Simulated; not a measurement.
# LuS2Cs, LDA: a self-consistent calculation at fixed positions

Program: an electronic-structure code (development build), plane waves with its own PAW datasets. The cell is a known structure type with other elements put in, then strained and with its atoms displaced. It was generated, and needn't be a real material.

## Input

Lengths are in Å, energies in eV and positions fractional. Keys for the starting density, mixing and convergence are left out.

```yaml
crystal:
  lattice:
    - [2.03228, 3.529624, -0.00501]
    - [-2.041021, 3.53467, -0.015386]
    - [0.022707, -2.377226, 7.70927]
  atoms:
    - { symbol: Lu, position: [0.482049, 0.532402, 0.467078] }
    - { symbol: S, position: [0.224117, 0.221775, 0.715187] }
    - { symbol: S, position: [0.726358, 0.783666, 0.309409] }
    - { symbol: Cs, position: [0.119974, 0.838714, 0.991045] }
kpoints:
  mp_grid: { grid: [5, 5, 3], shift: [0.0, 0.0, 0.5] }
magnetization:
  spin_polarized: false
scf:
  occupations: { method: fermi_dirac, width: 0.0806 }
  lower_state_search: "off"
hamiltonian:
  pseudopotentials: { kind: paw }
  xc: lda
basis:
  ecutwfc: 420
```

## Result

- Free energy: -21743.1132 eV per cell, -5435.7783 eV per atom (its zero depends on the PAW datasets)
- Energy extrapolated to zero smearing: -21743.1132 eV per cell
- Valence electrons: 46
- k-points at the start of the run: 38
- Spin: not polarised

Electrons near each atom are the smooth valence density's integral over a sphere (radii in Å: Lu 1.40, S 1.32, Cs 1.40). The spheres may overlap, only waves up to 11 Å⁻¹ are summed, and the values aren't ionic charges.

| Atom | Electrons |
|---|---|
| Lu 1 | 22.81 |
| S 2 | 5.26 |
| S 3 | 5.44 |
| Cs 4 | 6.75 |

Long-wave Fourier components of the smooth valence density, as its integral over the cell times exp(-iG·r), in electrons:

| h k l | d, Å | Re | Im |
|---|---|---|---|
| 0 0 1 | 7.702 | -18.4 | -3.99 |
| 0 0 2 | 3.851 | 16.0 | 9.20 |
| 1 1 -1 | 3.495 | -13.2 | 6.36 |
| 0 1 0 | 3.488 | -14.7 | 7.08 |
| 1 0 0 | 3.485 | -15.5 | -4.74 |
| 0 1 -1 | 3.385 | 12.5 | -4.66 |
| 1 1 0 | 3.372 | 15.5 | -1.62 |
| 1 0 -1 | 3.370 | 14.8 | -5.83 |
| 1 1 -2 | 3.021 | 22.8 | -6.36 |
| 1 0 1 | 3.011 | 23.8 | 3.85 |
| 0 1 1 | 3.004 | 23.4 | 2.21 |
| 0 1 -2 | 2.816 | -10.0 | 11.9 |
| 1 0 -2 | 2.801 | -11.5 | 3.75 |
| 1 1 1 | 2.799 | -11.7 | -0.96 |

This state isn't known to be the ground state.
